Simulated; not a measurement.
# As4Ag2Ir2, a composed functional: a self-consistent calculation at fixed positions

Program: an electronic-structure code (development build), plane waves with its own PAW datasets. The cell is a known structure type with other elements put in, at an estimated volume. It was generated, and needn't be a real material.

## Input

Lengths are in Å, energies in eV and positions fractional. Keys for the starting density, mixing and convergence are left out.

```yaml
crystal:
  lattice:
    - [3.75259, 0.0, 0.0]
    - [0.0, 3.789535, 0.0]
    - [0.0, 0.0, 9.821962]
  atoms:
    - { symbol: As, position: [0.25, 0.25, 0.1793] }
    - { symbol: As, position: [0.75, 0.75, 0.8207] }
    - { symbol: Ag, position: [0.25, 0.75, 0.0001] }
    - { symbol: Ag, position: [0.75, 0.25, 0.9999] }
    - { symbol: Ir, position: [0.25, 0.25, 0.7301] }
    - { symbol: Ir, position: [0.75, 0.75, 0.2699] }
    - { symbol: As, position: [0.25, 0.75, 0.4955] }
    - { symbol: As, position: [0.75, 0.25, 0.5045] }
kpoints:
  mp_grid: { grid: [5, 5, 2], shift: [0.0, 0.0, 0.0] }
magnetization:
  spin_polarized: false
scf:
  occupations: { method: fermi_dirac, width: 0.0134 }
  lower_state_search: "off"
hamiltonian:
  pseudopotentials: { kind: paw }
  xc: { exchange: { rpw86: 0.75, rpbe: 0.25 }, correlation: lda }
basis:
  ecutwfc: 420
```

## Result

- Free energy: -59201.7237 eV per cell, -7400.2155 eV per atom (its zero depends on the PAW datasets)
- Energy extrapolated to zero smearing: -59201.7221 eV per cell
- Valence electrons: 132
- k-points at the start of the run: 18
- Spin: not polarised

Electrons near each atom are the smooth valence density's integral over a sphere (radii in Å: As 1.40, Ag 1.40, Ir 1.40). The spheres may overlap, only waves up to 11 Å⁻¹ are summed, and the values aren't ionic charges.

| Atom | Electrons |
|---|---|
| As 1 | 14.19 |
| As 2 | 14.19 |
| Ag 3 | 18.45 |
| Ag 4 | 18.45 |
| Ir 5 | 15.74 |
| Ir 6 | 15.74 |
| As 7 | 14.01 |
| As 8 | 14.01 |

Long-wave Fourier components of the smooth valence density, as its integral over the cell times exp(-iG·r), in electrons:

| h k l | d, Å | Re | Im |
|---|---|---|---|
| 0 0 1 | 9.822 | 16.0 | 0.00 |
| 0 0 2 | 4.911 | 14.7 | 0.00 |
| 0 1 1 | 3.535 | 3.49 | 0.00 |
| 0 1 -1 | 3.535 | -3.49 | 0.00 |
| 1 0 1 | 3.506 | 2.17 | 0.00 |
| 1 0 -1 | 3.506 | -2.17 | 0.00 |
| 0 0 3 | 3.274 | -6.99 | 0.00 |
| 0 1 2 | 3.000 | -21.7 | 0.00 |
| 0 1 -2 | 3.000 | 21.7 | 0.00 |
| 1 0 2 | 2.982 | -19.4 | 0.00 |
| 1 0 -2 | 2.982 | 19.4 | 0.00 |
| 1 1 0 | 2.666 | 5.43 | 0.00 |
| 1 -1 0 | 2.666 | -5.43 | 0.00 |
| 1 1 1 | 2.573 | -1.36 | 0.00 |

This state isn't known to be the ground state.
